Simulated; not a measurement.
# Zn8Au, a composed functional: a self-consistent calculation at fixed positions

Program: an electronic-structure code (development build), plane waves with its own PAW datasets. The system is an isolated atom, molecule or cluster in a periodic box.

## Input

Lengths are in Å, energies in eV and positions fractional. Keys for the starting density, mixing and convergence are left out.

```yaml
crystal:
  lattice:
    - [15.633249, 0.0, 0.0]
    - [0.0, 16.067947, 0.0]
    - [0.0, 0.0, 15.54924]
  atoms:
    - { symbol: Zn, position: [0.444752728, 0.657406303, 0.456338101] }
    - { symbol: Zn, position: [0.35211985, 0.486355832, 0.406032567] }
    - { symbol: Zn, position: [0.459529364, 0.60199796, 0.64597774] }
    - { symbol: Zn, position: [0.370699772, 0.434399738, 0.608811987] }
    - { symbol: Zn, position: [0.627707136, 0.574720575, 0.40400714] }
    - { symbol: Zn, position: [0.535418927, 0.401817717, 0.35402226] }
    - { symbol: Zn, position: [0.64788015, 0.523338315, 0.603649112] }
    - { symbol: Au, position: [0.503614281, 0.502902759, 0.504046944] }
    - { symbol: Zn, position: [0.547287626, 0.342593697, 0.562934407] }
kpoints:
  mp_grid: { grid: [1, 1, 1], shift: [0.0, 0.0, 0.0] }
magnetization:
  spin_polarized: true
scf:
  occupations: { method: fermi_dirac }
hamiltonian:
  pseudopotentials: { kind: paw }
  xc: { exchange: b88, correlation: lyp }
basis:
  ecutwfc: 420
```

## Result

- Free energy: -39800.4849 eV per cell, -4422.2761 eV per atom (its zero depends on the PAW datasets)
- Energy extrapolated to zero smearing: -39800.3807 eV per cell
- Valence electrons: 115
- k-points at the start of the run: 1
- Spin: collinear, with every site's spin moment under 0.01 μB

Electrons near each atom are the smooth valence density's integral over a sphere (radii in Å: Zn 1.40, Au 1.40). The spheres may overlap, only waves up to 11 Å⁻¹ are summed, and the values aren't ionic charges.

| Atom | Electrons |
|---|---|
| Zn 1 | 10.90 |
| Zn 2 | 10.87 |
| Zn 3 | 10.88 |
| Zn 4 | 10.88 |
| Zn 5 | 10.89 |
| Zn 6 | 10.86 |
| Zn 7 | 10.88 |
| Au 8 | 17.82 |
| Zn 9 | 10.86 |

Long-wave Fourier components of the smooth valence density, as its integral over the cell times exp(-iG·r), in electrons:

| h k l | d, Å | Re | Im |
|---|---|---|---|
| 0 1 0 | 16.068 | -95.4 | 1.89 |
| 1 0 0 | 15.633 | -94.3 | -0.58 |
| 0 0 1 | 15.549 | -93.1 | 3.16 |
| 1 1 0 | 11.205 | 76.9 | -0.73 |
| 1 -1 0 | 11.205 | 76.8 | 1.69 |
| 0 1 1 | 11.174 | 77.0 | -4.53 |
| 0 1 -1 | 11.174 | 77.3 | 0.33 |
| 1 0 1 | 11.025 | 78.0 | -2.06 |
| 1 0 -1 | 11.025 | 75.5 | 2.97 |
| 1 1 1 | 9.091 | -61.9 | 2.99 |
| 1 1 -1 | 9.091 | -63.5 | -0.73 |
| 1 -1 1 | 9.091 | -64.0 | -0.01 |
| 1 -1 -1 | 9.091 | -60.3 | -3.59 |
| 0 2 0 | 8.034 | 51.8 | -2.96 |

This state isn't known to be the ground state.
